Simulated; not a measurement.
# Ni2CoSiS4, RPBE: a self-consistent calculation at fixed positions

Program: an electronic-structure code (development build), plane waves with its own PAW datasets. The cell is a known structure type with other elements put in, at an estimated volume. It was generated, and needn't be a real material.

## Input

Lengths are in Å, energies in eV and positions fractional. Keys for the starting density, mixing and convergence are left out.

```yaml
crystal:
  lattice:
    - [0.0, 5.23191415, 0.0]
    - [5.23191415, 0.0, 0.0]
    - [2.61595657, 2.61595657, -5.16313761]
  atoms:
    - { symbol: Ni, position: [0.75, 0.25, 0.5], spin: 2, spin_axis: [0.41185, 0.41185, -0.81287] }
    - { symbol: Ni, position: [0.25, 0.75, 0.5], spin: -2, spin_axis: [0.41185, 0.41185, -0.81287] }
    - { symbol: Co, position: [0.0, 0.0, 0.0], spin: 3, spin_axis: [0.41185, 0.41185, -0.81287] }
    - { symbol: Si, position: [0.5, 0.5, 0.0] }
    - { symbol: S, position: [0.1345, 0.1345, 0.249] }
    - { symbol: S, position: [0.8655, 0.3835, 0.751] }
    - { symbol: S, position: [0.6165, 0.6165, 0.249] }
    - { symbol: S, position: [0.3835, 0.8655, 0.751] }
kpoints:
  mp_grid: { grid: [4, 4, 4], shift: [0.0, 0.0, 0.0] }
magnetization:
  noncollinear: true
  spin_orbit: false
scf:
  occupations: { method: fermi_dirac }
hamiltonian:
  pseudopotentials: { kind: paw }
  xc: rpbe
basis:
  ecutwfc: 420
```

## Result

- Free energy: -21084.3691 eV per cell, -2635.5461 eV per atom (its zero depends on the PAW datasets)
- Energy extrapolated to zero smearing: -21084.2571 eV per cell
- Valence electrons: 81
- k-points at the start of the run: 14
- Spin: spinor wavefunctions
- Total spin moment of the cell: about (1.7, 1.7, -3.3) μB

Electrons near each atom are the smooth valence density's integral over a sphere (radii in Å: Ni 1.38, Co 1.39, Si 1.40, S 1.32). The spheres may overlap, only waves up to 11 Å⁻¹ are summed, and the values aren't ionic charges. The spin moments are the program's own, under a smooth weight round each atom that overlaps its neighbours', so an atom can show some of a neighbour's spin and they needn't add up to the total.

| Atom | Electrons | Spin moment (x, y, z), μB |
|---|---|---|
| Ni 1 | 17.79 | 0.28, 0.28, -0.56 |
| Ni 2 | 17.79 | 0.28, 0.28, -0.56 |
| Co 3 | 16.54 | 0.80, 0.80, -1.58 |
| Si 4 | 3.80 | 0.02, 0.02, -0.04 |
| S 5 | 5.58 | 0.05, 0.05, -0.10 |
| S 6 | 5.58 | 0.05, 0.05, -0.10 |
| S 7 | 5.58 | 0.05, 0.05, -0.10 |
| S 8 | 5.58 | 0.05, 0.05, -0.10 |

Long-wave Fourier components of the smooth valence density, as its integral over the cell times exp(-iG·r), in electrons:

| h k l | d, Å | Re | Im |
|---|---|---|---|
| 0 0 1 | 5.163 | -14.6 | 0.00 |
| 0 1 0 | 4.667 | 11.8 | 0.00 |
| 0 1 1 | 4.667 | 11.8 | 0.00 |
| 1 0 0 | 4.667 | 11.8 | 0.00 |
| 1 0 1 | 4.667 | 11.8 | 0.00 |
| 1 1 1 | 3.700 | -14.3 | 0.00 |
| 1 -1 0 | 3.700 | -14.3 | 0.00 |
| 1 1 0 | 3.007 | 40.7 | -10.5 |
| 1 1 2 | 3.007 | 40.7 | 10.5 |
| 1 -1 1 | 3.007 | 40.7 | -10.5 |
| 1 -1 -1 | 3.007 | 40.7 | 10.5 |
| 0 1 2 | 2.876 | 11.8 | 0.00 |
| 0 1 -1 | 2.876 | 11.8 | 0.00 |
| 1 0 2 | 2.876 | 11.8 | 0.00 |

This state isn't known to be the ground state.
